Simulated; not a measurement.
# O6PtNa2H6, PBE: a self-consistent calculation at fixed positions

Program: an electronic-structure code (development build), plane waves with its own PAW datasets. The cell matches entry 1524013 of the Crystallography Open Database, at 0.973 times its volume per atom.

## Input

Lengths are in Å, energies in eV and positions fractional. Keys for the starting density, mixing and convergence are left out.

```yaml
crystal:
  lattice:
    - [2.88855, 5.003111, 0.0]
    - [-2.88855, 5.003111, 0.0]
    - [0.0, 0.0, 4.711046]
  atoms:
    - { symbol: O, position: [0.296, 0.727, 0.256] }
    - { symbol: O, position: [0.977, 0.296, 0.256] }
    - { symbol: O, position: [0.727, 0.977, 0.256] }
    - { symbol: O, position: [0.704, 0.273, 0.744] }
    - { symbol: O, position: [0.023, 0.704, 0.744] }
    - { symbol: O, position: [0.273, 0.023, 0.744] }
    - { symbol: Pt, position: [0.0, 0.0, 0.0] }
    - { symbol: Na, position: [0.3333, 0.3334, 0.0] }
    - { symbol: Na, position: [0.6667, 0.6666, 0.0] }
    - { symbol: H, position: [0.346, 0.803, 0.404] }
    - { symbol: H, position: [0.851, 0.346, 0.404] }
    - { symbol: H, position: [0.803, 0.851, 0.404] }
    - { symbol: H, position: [0.654, 0.197, 0.596] }
    - { symbol: H, position: [0.149, 0.654, 0.596] }
    - { symbol: H, position: [0.197, 0.149, 0.596] }
kpoints:
  mp_grid: { grid: [4, 4, 4], shift: [0.0, 0.0, 0.0] }
magnetization:
  spin_polarized: false
scf:
  occupations: { method: methfessel_paxton, width: 0.0526 }
  lower_state_search: "off"
hamiltonian:
  pseudopotentials: { kind: paw }
  xc: pbe
basis:
  ecutwfc: 420
```

## Result

- Free energy: -18996.7014 eV per cell, -1266.4468 eV per atom (its zero depends on the PAW datasets)
- Energy extrapolated to zero smearing: -18996.7014 eV per cell
- Valence electrons: 78
- k-points at the start of the run: 36
- Spin: not polarised

Electrons near each atom are the smooth valence density's integral over a sphere (radii in Å: O 0.95, Pt 1.40, Na 1.40, H 0.66). The spheres may overlap, only waves up to 11 Å⁻¹ are summed, and the values aren't ionic charges.

| Atom | Electrons |
|---|---|
| O 1 | 5.87 |
| O 2 | 5.87 |
| O 3 | 5.87 |
| O 4 | 5.87 |
| O 5 | 5.87 |
| O 6 | 5.87 |
| Pt 7 | 17.30 |
| Na 8 | 8.42 |
| Na 9 | 8.42 |
| H 10 | 1.13 |
| H 11 | 1.13 |
| H 12 | 1.13 |
| H 13 | 1.13 |
| H 14 | 1.13 |
| H 15 | 1.13 |

Long-wave Fourier components of the smooth valence density, as its integral over the cell times exp(-iG·r), in electrons:

| h k l | d, Å | Re | Im |
|---|---|---|---|
| 0 1 0 | 5.003 | 13.4 | 0.00 |
| 1 0 0 | 5.003 | 13.4 | 0.00 |
| 1 1 0 | 5.003 | 13.4 | 0.00 |
| 0 0 1 | 4.711 | 24.9 | 0.00 |
| 0 1 1 | 3.430 | 6.52 | 0.00 |
| 0 1 -1 | 3.430 | 1.87 | 0.00 |
| 1 0 1 | 3.430 | 6.52 | 0.00 |
| 1 0 -1 | 3.430 | 1.88 | 0.00 |
| 1 1 1 | 3.430 | 1.88 | 0.00 |
| 1 1 -1 | 3.430 | 6.52 | 0.00 |
| 1 -1 0 | 2.889 | 10.7 | 0.00 |
| 1 2 0 | 2.889 | 10.7 | 0.00 |
| 2 1 0 | 2.889 | 10.7 | 0.00 |
| 0 2 0 | 2.502 | -5.06 | 0.00 |

This state isn't known to be the ground state.
